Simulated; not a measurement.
# Nb4Hf6Ga6, a composed functional: a self-consistent calculation at fixed positions

Program: an electronic-structure code (development build), plane waves with its own PAW datasets. The cell is a slab in vacuum. It was generated, and needn't be a real material.

## Input

Lengths are in Å, energies in eV and positions fractional. Keys for the starting density, mixing and convergence are left out.

```yaml
crystal:
  lattice:
    - [8.014621, 0.0, 0.0]
    - [4.00339, 6.921028, 0.0]
    - [0.0, 0.0, 16.395278]
  atoms:
    - { symbol: Nb, position: [0.349426, 0.315205, 0.299243] }
    - { symbol: Nb, position: [0.666228, 0.662272, 0.129174] }
    - { symbol: Nb, position: [0.644321, 0.673072, 0.303397] }
    - { symbol: Nb, position: [0.354348, 0.320945, 0.131489] }
    - { symbol: Hf, position: [0.257472, 0.723794, 0.047317] }
    - { symbol: Hf, position: [0.249973, 0.002337, 0.217285] }
    - { symbol: Hf, position: [0.018329, 0.247647, 0.035033] }
    - { symbol: Hf, position: [0.772687, 0.22342, 0.212166] }
    - { symbol: Hf, position: [0.786376, 0.974044, 0.044891] }
    - { symbol: Hf, position: [0.026221, 0.748282, 0.215772] }
    - { symbol: Ga, position: [0.598571, 0.387107, 0.030591] }
    - { symbol: Ga, position: [0.59731, 0.999678, 0.22313] }
    - { symbol: Ga, position: [0.991272, 0.617522, 0.0444] }
    - { symbol: Ga, position: [0.402274, 0.601762, 0.202659] }
    - { symbol: Ga, position: [0.407998, 0.988815, 0.042833] }
    - { symbol: Ga, position: [0.00461, 0.393149, 0.212039] }
kpoints:
  mp_grid: { grid: [3, 3, 1], shift: [0.0, 0.0, 0.0] }
magnetization:
  spin_polarized: false
scf:
  occupations: { method: fermi_dirac }
  lower_state_search: "off"
hamiltonian:
  pseudopotentials: { kind: paw }
  xc: { exchange: { slater: 0.12, pbe: 0.88 }, correlation: pbe }
basis:
  ecutwfc: 420
```

## Result

- Free energy: -134834.7808 eV per cell, -8427.1738 eV per atom (its zero depends on the PAW datasets)
- Energy extrapolated to zero smearing: -134834.4349 eV per cell
- Valence electrons: 286
- k-points at the start of the run: 5
- Spin: not polarised

Electrons near each atom are the smooth valence density's integral over a sphere (radii in Å: Nb 1.40, Hf 1.40, Ga 1.40). The spheres may overlap, only waves up to 11 Å⁻¹ are summed, and the values aren't ionic charges.

| Atom | Electrons |
|---|---|
| Nb 1 | 11.18 |
| Nb 2 | 11.16 |
| Nb 3 | 11.08 |
| Nb 4 | 11.20 |
| Hf 5 | 23.86 |
| Hf 6 | 23.80 |
| Hf 7 | 23.68 |
| Hf 8 | 23.74 |
| Hf 9 | 23.82 |
| Hf 10 | 23.79 |
| Ga 11 | 12.06 |
| Ga 12 | 12.30 |
| Ga 13 | 12.31 |
| Ga 14 | 12.39 |
| Ga 15 | 12.09 |
| Ga 16 | 12.19 |

Long-wave Fourier components of the smooth valence density, as its integral over the cell times exp(-iG·r), in electrons:

| h k l | d, Å | Re | Im |
|---|---|---|---|
| 0 0 1 | 16.395 | 146 | -184 |
| 0 0 2 | 8.198 | -24.3 | -112 |
| 1 0 0 | 6.938 | 13.0 | -6.26 |
| 1 1 0 | 6.934 | 14.6 | 3.53 |
| 0 1 0 | 6.921 | 13.8 | 3.46 |
| 1 0 1 | 6.389 | 13.2 | -4.52 |
| 1 0 -1 | 6.389 | 24.2 | -0.51 |
| 1 1 1 | 6.386 | 18.9 | -1.51 |
| 1 1 -1 | 6.386 | 14.9 | 9.10 |
| 0 1 1 | 6.376 | 13.7 | -4.49 |
| 0 1 -1 | 6.376 | 8.82 | 11.1 |
| 0 0 3 | 5.465 | 9.38 | 6.76 |
| 1 0 2 | 5.296 | 6.83 | -9.49 |
| 1 0 -2 | 5.296 | 14.4 | 16.1 |

This state isn't known to be the ground state.
